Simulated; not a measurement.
# TmCa3S5O4, PBE +U: a self-consistent calculation at fixed positions

Program: an electronic-structure code (development build), plane waves with its own PAW datasets. The cell is a crystal's, with a point defect. It was generated, and needn't be a real material.

## Input

Lengths are in Å, energies in eV and positions fractional. Keys for the starting density, mixing and convergence are left out.

```yaml
crystal:
  lattice:
    - [-0.022609, 3.927415, -0.012861]
    - [3.944157, -0.022609, -0.007825]
    - [1.995973, 2.010256, -17.685525]
  atoms:
    - { symbol: Tm, position: [0.451961, 0.533639, 0.996503], spin: 2.0 }
    - { symbol: Ca, position: [0.867561, 0.86405, 0.238751] }
    - { symbol: Ca, position: [0.313892, 0.305149, 0.388474] }
    - { symbol: Ca, position: [0.690055, 0.681281, 0.611564] }
    - { symbol: S, position: [0.038894, 0.952248, 0.99622] }
    - { symbol: S, position: [0.175979, 0.216307, 0.551754] }
    - { symbol: S, position: [0.78436, 0.769329, 0.446251] }
    - { symbol: S, position: [0.465179, 0.454658, 0.149395] }
    - { symbol: S, position: [0.599252, 0.58377, 0.839322] }
    - { symbol: O, position: [0.686063, 0.201626, 0.690498] }
    - { symbol: O, position: [0.119819, 0.652788, 0.694367] }
    - { symbol: O, position: [0.346665, 0.876045, 0.298626] }
    - { symbol: O, position: [0.870329, 0.358844, 0.296355] }
kpoints:
  mp_grid: { grid: [5, 5, 1], shift: [0.0, 0.0, 0.0] }
magnetization:
  spin_polarized: true
scf:
  occupations: { method: fermi_dirac }
hamiltonian:
  pseudopotentials: { kind: paw }
  xc: pbe
  hubbard:
    sites: [{ species: Tm, l: f, u_eff: 7.42 }]
    projectors: all-electron-ortho-atomic
basis:
  ecutwfc: 420
```

## Result

- Free energy: -25140.7723 eV per cell, -1933.9056 eV per atom (its zero depends on the PAW datasets)
- Energy extrapolated to zero smearing: -25140.5777 eV per cell
- Valence electrons: 107
- k-points at the start of the run: 13
- Spin: collinear
- Total spin moment of the cell: about 4.4 μB

Electrons near each atom are the smooth valence density's integral over a sphere (radii in Å: Tm 1.40, Ca 1.40, S 1.32, O 0.95). The spheres may overlap, only waves up to 11 Å⁻¹ are summed, and the values aren't ionic charges. The spin moments are the program's own, from other spheres that don't overlap.

| Atom | Electrons | Spin moment, μB |
|---|---|---|
| Tm 1 | 20.76 | 1.96 |
| Ca 2 | 8.72 | 0.00 |
| Ca 3 | 8.44 | 0.01 |
| Ca 4 | 8.55 | -0.01 |
| S 5 | 5.43 | 0.03 |
| S 6 | 5.06 | 0.38 |
| S 7 | 5.09 | -0.18 |
| S 8 | 5.10 | -0.45 |
| S 9 | 4.81 | 1.15 |
| O 10 | 5.24 | 1.26 |
| O 11 | 5.22 | 1.33 |
| O 12 | 5.46 | -0.70 |
| O 13 | 5.47 | -0.69 |

Eigenvalues of the Hubbard occupation matrices (spin up; spin down):

- Tm 1 4f: 1.00 1.00 1.00 1.00 1.00 1.00 1.00; 0.02 0.03 1.00 1.00 1.00 1.00 1.00

Long-wave Fourier components of the smooth valence density, as its integral over the cell times exp(-iG·r), in electrons:

| h k l | d, Å | Re | Im |
|---|---|---|---|
| 0 0 1 | 17.675 | 2.02 | -9.19 |
| 0 0 2 | 8.837 | 7.17 | -1.41 |
| 0 0 3 | 5.892 | 35.5 | 10.4 |
| 0 0 4 | 4.419 | 17.3 | 3.75 |
| 0 1 1 | 3.921 | -17.0 | -0.30 |
| 0 1 0 | 3.918 | -20.8 | 9.64 |
| 1 0 1 | 3.906 | -20.3 | -8.90 |
| 1 0 0 | 3.900 | -15.6 | 1.20 |
| 0 1 2 | 3.744 | -9.45 | 0.95 |
| 0 1 -1 | 3.736 | -11.1 | 12.2 |
| 1 0 2 | 3.733 | -8.43 | -13.5 |
| 1 0 -1 | 3.718 | -10.9 | -2.89 |
| 0 0 5 | 3.535 | 16.6 | -6.48 |
| 0 1 3 | 3.450 | -21.9 | 6.44 |

A later search on this cell and these settings reached a state 2.4 meV per atom lower, so the state above isn't the ground state. An open f shell has many self-consistent states, and a run often ends in a higher one.
